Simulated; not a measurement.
# Ag2B2O6, PBE: a self-consistent calculation at fixed positions

Program: an electronic-structure code (development build), plane waves with its own PAW datasets. The cell is a known structure type with other elements put in, then strained and with its atoms displaced. It was generated, and needn't be a real material.

## Input

Lengths are in Å, energies in eV and positions fractional. Keys for the starting density, mixing and convergence are left out.

```yaml
crystal:
  lattice:
    - [4.673264, 0.000715, -0.053281]
    - [-2.336013, 4.046073, 0.054284]
    - [-2.391114, 1.381216, 4.849616]
  atoms:
    - { symbol: Ag, position: [0.998095, 0.962144, 0.034099] }
    - { symbol: Ag, position: [0.490968, 0.497631, 0.465184] }
    - { symbol: B, position: [0.229328, 0.749282, 0.760711] }
    - { symbol: B, position: [0.742117, 0.214198, 0.271825] }
    - { symbol: O, position: [0.939414, 0.723252, 0.754521] }
    - { symbol: O, position: [0.263394, 0.477019, 0.743215] }
    - { symbol: O, position: [0.514258, 0.053092, 0.745546] }
    - { symbol: O, position: [0.088212, 0.284157, 0.245542] }
    - { symbol: O, position: [0.765702, 0.624831, 0.225546] }
    - { symbol: O, position: [0.462585, 0.940201, 0.231198] }
kpoints:
  mp_grid: { grid: [5, 5, 4], shift: [0.5, 0.5, 0.5] }
magnetization:
  spin_polarized: false
scf:
  occupations: { method: fermi_dirac }
  lower_state_search: "off"
hamiltonian:
  pseudopotentials: { kind: paw }
  xc: pbe
basis:
  ecutwfc: 420
```

## Result

- Free energy: -18886.5778 eV per cell, -1888.6578 eV per atom (its zero depends on the PAW datasets)
- Energy extrapolated to zero smearing: -18886.5446 eV per cell
- Valence electrons: 80
- k-points at the start of the run: 50
- Spin: not polarised

Electrons near each atom are the smooth valence density's integral over a sphere (radii in Å: Ag 1.40, B 1.15, O 0.95). The spheres may overlap, only waves up to 11 Å⁻¹ are summed, and the values aren't ionic charges.

| Atom | Electrons |
|---|---|
| Ag 1 | 19.27 |
| Ag 2 | 19.12 |
| B 3 | 5.66 |
| B 4 | 4.08 |
| O 5 | 5.94 |
| O 6 | 5.78 |
| O 7 | 5.84 |
| O 8 | 5.86 |
| O 9 | 6.00 |
| O 10 | 5.99 |

Long-wave Fourier components of the smooth valence density, as its integral over the cell times exp(-iG·r), in electrons:

| h k l | d, Å | Re | Im |
|---|---|---|---|
| 0 0 1 | 4.812 | 1.29 | -6.41 |
| 1 -1 -1 | 3.922 | -2.88 | 4.29 |
| 1 0 0 | 3.884 | -0.69 | -2.22 |
| 0 1 0 | 3.882 | -1.08 | 6.36 |
| 0 1 1 | 3.550 | 22.3 | 3.12 |
| 1 0 -1 | 3.550 | 20.4 | 1.76 |
| 1 -1 0 | 3.490 | 21.5 | -2.12 |
| 1 -1 -2 | 2.729 | 26.4 | -2.49 |
| 1 0 1 | 2.677 | 27.1 | 1.00 |
| 0 1 -1 | 2.675 | 25.1 | 4.68 |
| 0 0 2 | 2.406 | -5.02 | -2.14 |
| 0 1 2 | 2.366 | 1.97 | -8.48 |
| 1 0 -2 | 2.365 | 0.02 | 8.46 |
| 1 1 0 | 2.337 | 7.34 | 4.78 |

This state isn't known to be the ground state.
